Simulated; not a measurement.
# Zn2Th, PBE: a self-consistent calculation at fixed positions

Program: an electronic-structure code (development build), plane waves with its own PAW datasets. The cell is strained, with displaced atoms. It was generated, and needn't be a real material.

## Input

Lengths are in Å, energies in eV and positions fractional. Keys for the starting density, mixing and convergence are left out.

```yaml
crystal:
  lattice:
    - [4.449926, 0.007103, 0.005526]
    - [-2.218812, 3.858398, 0.000344]
    - [0.004569, 0.002967, 3.690634]
  atoms:
    - { symbol: Zn, position: [0.322238, 0.65089, 0.476571] }
    - { symbol: Zn, position: [0.688098, 0.339109, 0.487505] }
    - { symbol: Th, position: [0.973398, 0.960787, 0.004596] }
kpoints:
  mp_grid: { grid: [5, 5, 5], shift: [0.5, 0.0, 0.0] }
magnetization:
  spin_polarized: false
scf:
  occupations: { method: fermi_dirac }
  lower_state_search: "off"
hamiltonian:
  pseudopotentials: { kind: paw }
  xc: pbe
basis:
  ecutwfc: 420
```

## Result

- Free energy: -19872.4464 eV per cell, -6624.1488 eV per atom (its zero depends on the PAW datasets)
- Energy extrapolated to zero smearing: -19872.3916 eV per cell
- Valence electrons: 36
- k-points at the start of the run: 63
- Spin: not polarised

Electrons near each atom are the smooth valence density's integral over a sphere (radii in Å: Zn 1.40, Th 1.40). The spheres may overlap, only waves up to 11 Å⁻¹ are summed, and the values aren't ionic charges.

| Atom | Electrons |
|---|---|
| Zn 1 | 11.45 |
| Zn 2 | 11.46 |
| Th 3 | 8.56 |

Long-wave Fourier components of the smooth valence density, as the integral over the cell of the density times exp(-iG·r), in electrons:

| h k l | d, Å | Re | Im |
|---|---|---|---|
| 0 1 0 | 3.862 | -5.03 | 1.11 |
| 1 0 0 | 3.861 | -2.10 | 1.24 |
| 1 -1 0 | 3.850 | -4.33 | 0.19 |
| 0 0 1 | 3.691 | -13.2 | -2.29 |
| 1 0 1 | 2.672 | 8.72 | 0.85 |
| 0 1 1 | 2.670 | 11.9 | 1.91 |
| 1 -1 1 | 2.666 | 11.6 | 0.12 |
| 0 1 -1 | 2.666 | 11.0 | 0.07 |
| 1 0 -1 | 2.664 | 9.59 | -0.47 |
| 1 -1 -1 | 2.663 | 10.5 | -1.52 |
| 1 1 0 | 2.232 | 15.1 | 0.67 |
| 1 -2 0 | 2.225 | 15.3 | -1.84 |
| 2 -1 0 | 2.225 | 15.2 | -1.16 |
| 0 2 0 | 1.931 | -3.83 | 0.13 |

This state isn't known to be the ground state.
